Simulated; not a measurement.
# Mo2Al2B2, r2SCANh: a self-consistent calculation at fixed positions

Program: an electronic-structure code (development build), plane waves with its own PAW datasets. The cell matches entry 1528606 of the Crystallography Open Database, at 0.989 times its volume per atom.

## Input

Lengths are in Å, energies in eV and positions fractional. Keys for the starting density, mixing and convergence are left out.

```yaml
crystal:
  lattice:
    - [1.59989887, 6.96593578, 0.0]
    - [1.59989887, -6.96593578, 0.0]
    - [0.0, 0.0, -3.09021563]
  atoms:
    - { symbol: Mo, position: [0.0891, 0.9109, 0.75], spin: 2.0 }
    - { symbol: Mo, position: [0.9109, 0.0891, 0.25], spin: 2.0 }
    - { symbol: Al, position: [0.304, 0.696, 0.75] }
    - { symbol: Al, position: [0.696, 0.304, 0.25] }
    - { symbol: B, position: [0.465, 0.535, 0.75] }
    - { symbol: B, position: [0.535, 0.465, 0.25] }
kpoints:
  mp_grid: { grid: [4, 4, 4], shift: [0, 0, 0] }
magnetization:
  spin_polarized: true
scf:
  occupations: { method: fermi_dirac }
hamiltonian:
  pseudopotentials: { kind: paw }
  xc: r2scanh
basis:
  ecutwfc: 500
```

## Result

The hybrid ran on the mesh above. Its free energy and density were then corrected to a 6×6×6 mesh, by adding the change that an r2SCAN run showed between the two meshes.

- Free energy: -11330.9612 eV per cell, -1888.4935 eV per atom (its zero depends on the PAW datasets)
- Valence electrons: 40
- k-points at the start of the run: 21
- Spin: collinear, with every site's spin moment under 0.01 μB

Electrons near each atom are the smooth valence density's integral over a sphere (radii in Å: Mo 1.40, Al 1.40, B 1.15). The spheres may overlap, only waves up to 11 Å⁻¹ are summed, and the values aren't ionic charges.

| Atom | Electrons |
|---|---|
| Mo 1 | 13.04 |
| Mo 2 | 13.04 |
| Al 3 | 2.55 |
| Al 4 | 2.55 |
| B 5 | 3.30 |
| B 6 | 3.30 |

Long-wave Fourier components of the smooth valence density, as its integral over the cell times exp(-iG·r), in electrons:

| h k l | d, Å | Re | Im |
|---|---|---|---|
| 1 -1 0 | 6.966 | 12.0 | 0.00 |
| 2 -2 0 | 3.483 | -8.57 | 0.00 |
| 0 1 0 | 3.119 | 10.4 | 0.00 |
| 1 0 0 | 3.119 | 10.4 | 0.00 |
| 1 -1 1 | 2.825 | 11.5 | 0.00 |
| 1 -1 -1 | 2.825 | -11.5 | 0.00 |
| 1 -2 0 | 2.635 | -2.79 | 0.00 |
| 2 -1 0 | 2.635 | -2.79 | 0.00 |
| 3 -3 0 | 2.322 | -10.3 | 0.00 |
| 2 -2 1 | 2.312 | 7.36 | 0.00 |
| 2 -2 -1 | 2.312 | -7.36 | 0.00 |
| 0 1 1 | 2.195 | -5.60 | 0.00 |
| 0 1 -1 | 2.195 | 5.60 | 0.00 |
| 1 0 1 | 2.195 | 5.60 | 0.00 |

This state isn't known to be the ground state.
